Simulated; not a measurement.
# Ni3Se2Pb2, r2SCAN: a self-consistent calculation at fixed positions

Program: an electronic-structure code (development build), plane waves with its own PAW datasets. The cell is strained, with displaced atoms. It was generated, and needn't be a real material.

## Input

Lengths are in Å, energies in eV and positions fractional. Keys for the starting density, mixing and convergence are left out.

```yaml
crystal:
  lattice:
    - [2.875481, 4.956051, 0.178521]
    - [-2.872665, 4.954425, 0.121379]
    - [0.047509, -3.156692, 4.774875]
  atoms:
    - { symbol: Ni, position: [0.001237, 0.022416, 0.545772] }
    - { symbol: Ni, position: [0.534886, 0.006451, 0.496792] }
    - { symbol: Ni, position: [0.071575, 0.531713, 0.538706] }
    - { symbol: Se, position: [0.238276, 0.273912, 0.785657] }
    - { symbol: Se, position: [0.725538, 0.734931, 0.142108] }
    - { symbol: Pb, position: [0.559191, 0.493061, 0.516093] }
    - { symbol: Pb, position: [0.020762, 0.989837, 0.017676] }
kpoints:
  mp_grid: { grid: [4, 4, 4], shift: [0.5, 0.0, 0.5] }
magnetization:
  spin_polarized: false
scf:
  occupations: { method: cold, width: 0.0274 }
  lower_state_search: "off"
hamiltonian:
  pseudopotentials: { kind: paw }
  xc: r2scan
basis:
  ecutwfc: 500
```

## Result

- Free energy: -52334.6154 eV per cell, -7476.3736 eV per atom (its zero depends on the PAW datasets)
- Energy extrapolated to zero smearing: -52334.6154 eV per cell
- Valence electrons: 114
- k-points at the start of the run: 32
- Spin: not polarised

Electrons near each atom are the smooth valence density's integral over a sphere (radii in Å: Ni 1.38, Se 1.40, Pb 1.40). The spheres may overlap, only waves up to 11 Å⁻¹ are summed, and the values aren't ionic charges.

| Atom | Electrons |
|---|---|
| Ni 1 | 18.03 |
| Ni 2 | 17.72 |
| Ni 3 | 17.84 |
| Se 4 | 15.60 |
| Se 5 | 15.13 |
| Pb 6 | 11.99 |
| Pb 7 | 11.93 |

Long-wave Fourier components of the smooth valence density, as its integral over the cell times exp(-iG·r), in electrons:

| h k l | d, Å | Re | Im |
|---|---|---|---|
| 0 0 1 | 4.867 | -35.5 | 10.7 |
| 1 0 0 | 4.774 | 14.3 | -1.27 |
| 0 1 0 | 4.724 | 12.8 | 0.56 |
| 1 1 -1 | 4.603 | 6.83 | -8.99 |
| 1 1 0 | 4.216 | -18.3 | 5.04 |
| 0 1 -1 | 4.084 | -19.6 | 8.53 |
| 1 0 -1 | 4.020 | -19.2 | -4.84 |
| 1 0 1 | 3.011 | 21.9 | 11.3 |
| 0 1 1 | 2.961 | 18.8 | 2.97 |
| 1 -1 0 | 2.874 | 21.5 | 6.27 |
| 1 2 -1 | 2.861 | 22.8 | -0.57 |
| 2 1 -1 | 2.861 | 17.2 | -10.6 |
| 1 1 -2 | 2.857 | 14.8 | 6.17 |
| 1 1 1 | 2.584 | -1.74 | -9.31 |

This state isn't known to be the ground state.
